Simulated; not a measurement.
# Pb2H2, PBE with spin-orbit coupling: a self-consistent calculation at fixed positions

Program: an electronic-structure code (development build), plane waves with its own PAW datasets. The cell is a known structure type with other elements put in, at an estimated volume, with no exact symmetry. It was generated, and needn't be a real material.

## Input

Lengths are in Å, energies in eV and positions fractional. Keys for the starting density, mixing and convergence are left out.

```yaml
crystal:
  lattice:
    - [4.67918155, 0.01444041, -0.11169048]
    - [-2.32708579, 3.84185076, 0.24524179]
    - [-0.15747418, 0.30834378, 6.6550738]
  atoms:
    - { symbol: Pb, position: [0.329496, 0.700384, 0.080096] }
    - { symbol: Pb, position: [0.692788, 0.330341, 0.926013] }
    - { symbol: H, position: [0.313963, 0.675053, 0.341647] }
    - { symbol: H, position: [0.659874, 0.327879, 0.670598] }
kpoints:
  mp_grid: { grid: [5, 5, 3], shift: [0.0, 0.5, 0.5] }
magnetization:
  noncollinear: true
  spin_orbit: true
scf:
  occupations: { method: fermi_dirac }
hamiltonian:
  pseudopotentials: { kind: paw_fr }
  xc: pbe
basis:
  ecutwfc: 420
```

## Result

- Free energy: -23919.1313 eV per cell, -5979.7828 eV per atom (its zero depends on the PAW datasets)
- Energy extrapolated to zero smearing: -23919.1298 eV per cell
- Valence electrons: 30
- k-points at the start of the run: 38
- Spin: spinor wavefunctions, with every site's spin moment under 0.01 μB

Electrons near each atom are the smooth valence density's integral over a sphere (radii in Å: Pb 1.40, H 0.66). The spheres may overlap, only waves up to 11 Å⁻¹ are summed, and the values aren't ionic charges.

| Atom | Electrons |
|---|---|
| Pb 1 | 12.34 |
| Pb 2 | 12.36 |
| H 3 | 0.64 |
| H 4 | 0.66 |

Long-wave Fourier components of the smooth valence density, as its integral over the cell times exp(-iG·r), in electrons:

| h k l | d, Å | Re | Im |
|---|---|---|---|
| 0 0 1 | 6.626 | 20.4 | -0.38 |
| 1 0 0 | 4.010 | -8.76 | 0.49 |
| 1 -1 0 | 3.975 | -13.7 | -0.43 |
| 0 1 0 | 3.836 | -8.14 | 0.72 |
| 1 -1 -1 | 3.553 | -17.0 | -0.83 |
| 0 1 1 | 3.467 | 2.71 | -0.21 |
| 1 0 1 | 3.444 | -14.3 | 1.17 |
| 1 0 -1 | 3.417 | 2.33 | 0.13 |
| 0 0 2 | 3.313 | 8.85 | -0.31 |
| 1 -1 1 | 3.280 | -2.62 | 0.05 |
| 0 1 -1 | 3.190 | -13.1 | 0.94 |
| 1 -1 -2 | 2.666 | -11.7 | -0.63 |
| 0 1 2 | 2.635 | 6.06 | -0.85 |
| 1 0 2 | 2.565 | -11.0 | 1.34 |

This state isn't known to be the ground state.
